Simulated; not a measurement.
# Er2S4Tl2, PBE: a self-consistent calculation at fixed positions

Program: an electronic-structure code (development build), plane waves with its own PAW datasets. The cell is disordered. It was generated, and needn't be a real material.

## Input

Lengths are in Å, energies in eV and positions fractional. Keys for the starting density, mixing and convergence are left out.

```yaml
crystal:
  lattice:
    - [6.135386, -0.56976, -0.707678]
    - [-0.253364, 6.334827, 2.067213]
    - [-1.205778, -0.852002, 5.811738]
  atoms:
    - { symbol: Er, position: [0.200628, 0.296073, 0.940104] }
    - { symbol: Er, position: [0.915996, 0.497713, 0.312155] }
    - { symbol: S, position: [0.486879, 0.709141, 0.820341] }
    - { symbol: S, position: [0.319885, 0.786306, 0.147189] }
    - { symbol: S, position: [0.557363, 0.421492, 0.612746] }
    - { symbol: S, position: [0.247492, 0.007235, 0.588316] }
    - { symbol: Tl, position: [0.680546, 0.088618, 0.988881] }
    - { symbol: Tl, position: [0.7656, 0.893758, 0.518355] }
kpoints:
  mp_grid: { grid: [3, 3, 3], shift: [0.0, 0.5, 0.5] }
magnetization:
  spin_polarized: false
scf:
  occupations: { method: fermi_dirac }
  lower_state_search: "off"
hamiltonian:
  pseudopotentials: { kind: paw }
  xc: pbe
basis:
  ecutwfc: 420
```

## Result

- Free energy: -50669.9021 eV per cell, -6333.7378 eV per atom (its zero depends on the PAW datasets)
- Energy extrapolated to zero smearing: -50669.2978 eV per cell
- Valence electrons: 94
- k-points at the start of the run: 14
- Spin: not polarised

Electrons near each atom are the smooth valence density's integral over a sphere (radii in Å: Er 1.40, S 1.32, Tl 1.40). The spheres may overlap, only waves up to 11 Å⁻¹ are summed, and the values aren't ionic charges.

| Atom | Electrons |
|---|---|
| Er 1 | 19.85 |
| Er 2 | 19.85 |
| S 3 | 5.10 |
| S 4 | 5.08 |
| S 5 | 5.08 |
| S 6 | 5.07 |
| Tl 7 | 11.26 |
| Tl 8 | 11.22 |

Long-wave Fourier components of the smooth valence density, as its integral over the cell times exp(-iG·r), in electrons:

| h k l | d, Å | Re | Im |
|---|---|---|---|
| 0 1 0 | 6.524 | -6.44 | -10.8 |
| 1 0 0 | 5.884 | 7.41 | 3.76 |
| 0 0 1 | 5.676 | 7.58 | -2.49 |
| 1 0 -1 | 4.801 | -17.2 | -2.67 |
| 1 -1 0 | 4.645 | -2.49 | 11.0 |
| 0 1 1 | 4.596 | 8.82 | -6.67 |
| 1 -1 -1 | 4.318 | 11.8 | -6.47 |
| 1 1 0 | 4.137 | -27.2 | -2.17 |
| 0 1 -1 | 4.025 | -4.57 | -33.1 |
| 1 0 1 | 3.616 | 5.64 | -33.2 |
| 1 1 -1 | 3.533 | 1.60 | -3.29 |
| 0 2 0 | 3.262 | 6.98 | 11.4 |
| 1 1 1 | 3.181 | -10.7 | 10.7 |
| 1 -1 1 | 3.144 | -7.34 | 35.8 |

This state isn't known to be the ground state.
